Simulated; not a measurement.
# NbO3K, BLYP: a self-consistent calculation at fixed positions

Program: an electronic-structure code (development build), plane waves with its own PAW datasets. The cell matches entry 1531431 of the Crystallography Open Database, at 1.036 times its volume per atom.

## Input

Lengths are in Å, energies in eV and positions fractional. Keys for the starting density, mixing and convergence are left out.

```yaml
crystal:
  lattice:
    - [4.043752, 0.0, 0.0]
    - [0.0, 4.043752, 0.0]
    - [0.0, 0.0, 4.111552]
  atoms:
    - { symbol: Nb, position: [0.5, 0.5, 0.5] }
    - { symbol: O, position: [0.5, 0.5, 0.044] }
    - { symbol: K, position: [0.0, 0.0, 0.018] }
    - { symbol: O, position: [0.5, 0.0, 0.54] }
    - { symbol: O, position: [0.0, 0.5, 0.54] }
kpoints:
  mp_grid: { grid: [5, 5, 5], shift: [0.5, 0.5, 0.0] }
magnetization:
  spin_polarized: false
scf:
  occupations: { method: fermi_dirac }
  lower_state_search: "off"
hamiltonian:
  pseudopotentials: { kind: paw }
  xc: blyp
basis:
  ecutwfc: 420
```

## Result

- Free energy: -7822.5262 eV per cell, -1564.5052 eV per atom (its zero depends on the PAW datasets)
- Energy extrapolated to zero smearing: -7822.5262 eV per cell
- Valence electrons: 40
- k-points at the start of the run: 18
- Spin: not polarised

Electrons near each atom are the smooth valence density's integral over a sphere (radii in Å: Nb 1.40, O 0.95, K 1.40). The spheres may overlap, only waves up to 11 Å⁻¹ are summed, and the values aren't ionic charges.

| Atom | Electrons |
|---|---|
| Nb 1 | 11.79 |
| O 2 | 5.74 |
| K 3 | 7.91 |
| O 4 | 5.73 |
| O 5 | 5.73 |

Long-wave Fourier components of the smooth valence density, as its integral over the cell times exp(-iG·r), in electrons:

| h k l | d, Å | Re | Im |
|---|---|---|---|
| 0 0 1 | 4.112 | -7.41 | 0.43 |
| 0 1 0 | 4.044 | -7.40 | 0.00 |
| 1 0 0 | 4.044 | -7.40 | 0.00 |
| 0 1 1 | 2.883 | 6.91 | 0.70 |
| 0 1 -1 | 2.883 | 6.91 | -0.70 |
| 1 0 1 | 2.883 | 6.91 | 0.70 |
| 1 0 -1 | 2.883 | 6.91 | -0.70 |
| 1 1 0 | 2.859 | 6.68 | 0.00 |
| 1 -1 0 | 2.859 | 6.68 | 0.00 |
| 1 1 1 | 2.348 | 9.64 | -3.32 |
| 1 1 -1 | 2.348 | 9.64 | 3.32 |
| 1 -1 1 | 2.348 | 9.64 | -3.32 |
| 1 -1 -1 | 2.348 | 9.64 | 3.32 |
| 0 0 2 | 2.056 | 15.2 | -5.45 |

This state isn't known to be the ground state.
